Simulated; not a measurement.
# Hg2U, a composed functional: a self-consistent calculation at fixed positions

Program: an electronic-structure code (development build), plane waves with its own PAW datasets. The cell matches entry 1523638 of the Crystallography Open Database, at 1.012 times its volume per atom.

## Input

Lengths are in Å, energies in eV and positions fractional. Keys for the starting density, mixing and convergence are left out.

```yaml
crystal:
  lattice:
    - [2.4977, 4.326141, 0.0]
    - [-2.4977, 4.326141, 0.0]
    - [0.0, 0.0, 3.230546]
  atoms:
    - { symbol: Hg, position: [0.3333, 0.3334, 0.5] }
    - { symbol: Hg, position: [0.6666, 0.6667, 0.5] }
    - { symbol: U, position: [0.0, 0.0, 0.0] }
kpoints:
  mp_grid: { grid: [4, 4, 6], shift: [0.0, 0.0, 0.0] }
magnetization:
  spin_polarized: false
scf:
  occupations: { method: fermi_dirac, width: 0.021 }
  lower_state_search: "off"
hamiltonian:
  pseudopotentials: { kind: paw }
  xc: { exchange: { pbe: 0.73, slater: 0.27 }, correlation: vwn5 }
basis:
  ecutwfc: 420
```

## Result

- Free energy: -41677.2643 eV per cell, -13892.4214 eV per atom (its zero depends on the PAW datasets)
- Energy extrapolated to zero smearing: -41677.2531 eV per cell
- Valence electrons: 54
- k-points at the start of the run: 28
- Spin: not polarised

Electrons near each atom are the smooth valence density's integral over a sphere (radii in Å: Hg 1.40, U 1.40). The spheres may overlap, only waves up to 11 Å⁻¹ are summed, and the values aren't ionic charges.

| Atom | Electrons |
|---|---|
| Hg 1 | 18.76 |
| Hg 2 | 18.76 |
| U 3 | 10.93 |

Long-wave Fourier components of the smooth valence density, as the integral over the cell of the density times exp(-iG·r), in electrons:

| h k l | d, Å | Re | Im |
|---|---|---|---|
| 0 1 0 | 4.326 | -7.07 | 0.00 |
| 1 0 0 | 4.326 | -7.07 | 0.00 |
| 1 1 0 | 4.326 | -7.06 | 0.00 |
| 0 0 1 | 3.231 | -20.6 | 0.00 |
| 0 1 1 | 2.588 | 14.9 | 0.00 |
| 0 1 -1 | 2.588 | 14.9 | 0.00 |
| 1 0 1 | 2.588 | 14.9 | 0.00 |
| 1 0 -1 | 2.588 | 14.9 | 0.00 |
| 1 1 1 | 2.588 | 14.9 | 0.00 |
| 1 1 -1 | 2.588 | 14.9 | 0.00 |
| 1 -1 0 | 2.498 | 24.8 | 0.01 |
| 1 2 0 | 2.498 | 24.8 | -0.01 |
| 2 1 0 | 2.498 | 24.8 | 0.01 |
| 0 2 0 | 2.163 | -5.90 | 0.01 |

This state isn't known to be the ground state.
